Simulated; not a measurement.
# Sb2Rh2Rb2, RPBE: a self-consistent calculation at fixed positions

Program: an electronic-structure code (development build), plane waves with its own PAW datasets. The cell is disordered. It was generated, and needn't be a real material.

## Input

Lengths are in Å, energies in eV and positions fractional. Keys for the starting density, mixing and convergence are left out.

```yaml
crystal:
  lattice:
    - [6.34189, -0.369024, -0.284039]
    - [0.100775, 5.120354, 0.33585]
    - [-1.184368, -0.551523, 5.922801]
  atoms:
    - { symbol: Sb, position: [0.884647, 0.735724, 0.811512] }
    - { symbol: Sb, position: [0.8821, 0.242711, 0.981086] }
    - { symbol: Rh, position: [0.823832, 0.545997, 0.357455] }
    - { symbol: Rh, position: [0.054725, 0.125525, 0.577278] }
    - { symbol: Rb, position: [0.373931, 0.638918, 0.53629] }
    - { symbol: Rb, position: [0.401141, 0.122804, 0.082101] }
kpoints:
  mp_grid: { grid: [3, 4, 3], shift: [0.0, 0.5, 0.0] }
magnetization:
  spin_polarized: false
scf:
  occupations: { method: fermi_dirac }
  lower_state_search: "off"
hamiltonian:
  pseudopotentials: { kind: paw }
  xc: rpbe
basis:
  ecutwfc: 420
```

## Result

- Free energy: -32352.6054 eV per cell, -5392.1009 eV per atom (its zero depends on the PAW datasets)
- Energy extrapolated to zero smearing: -32352.5040 eV per cell
- Valence electrons: 82
- k-points at the start of the run: 18
- Spin: not polarised

Electrons near each atom are the smooth valence density's integral over a sphere (radii in Å: Sb 1.40, Rh 1.40, Rb 1.40). The spheres may overlap, only waves up to 11 Å⁻¹ are summed, and the values aren't ionic charges.

| Atom | Electrons |
|---|---|
| Sb 1 | 13.13 |
| Sb 2 | 13.12 |
| Rh 3 | 15.97 |
| Rh 4 | 15.96 |
| Rb 5 | 7.51 |
| Rb 6 | 7.51 |

Long-wave Fourier components of the smooth valence density, as its integral over the cell times exp(-iG·r), in electrons:

| h k l | d, Å | Re | Im |
|---|---|---|---|
| 1 0 0 | 6.176 | 29.6 | 16.6 |
| 0 0 1 | 5.893 | -5.98 | 6.78 |
| 0 1 0 | 5.124 | -3.71 | -5.77 |
| 1 0 -1 | 4.873 | -6.90 | -3.64 |
| 1 -1 0 | 4.043 | 7.52 | -7.69 |
| 0 1 -1 | 3.948 | 11.1 | -18.7 |
| 1 1 0 | 3.850 | -3.45 | -20.7 |
| 1 0 1 | 3.837 | -0.63 | 18.0 |
| 0 1 1 | 3.790 | 2.34 | 2.15 |
| 1 -1 -1 | 3.540 | -4.02 | -13.6 |
| 1 1 -1 | 3.522 | 2.54 | 5.34 |
| 1 -1 1 | 3.161 | -19.8 | 9.67 |
| 2 0 0 | 3.088 | 5.07 | 27.9 |
| 2 0 -1 | 3.045 | -2.67 | 2.82 |

This state isn't known to be the ground state.
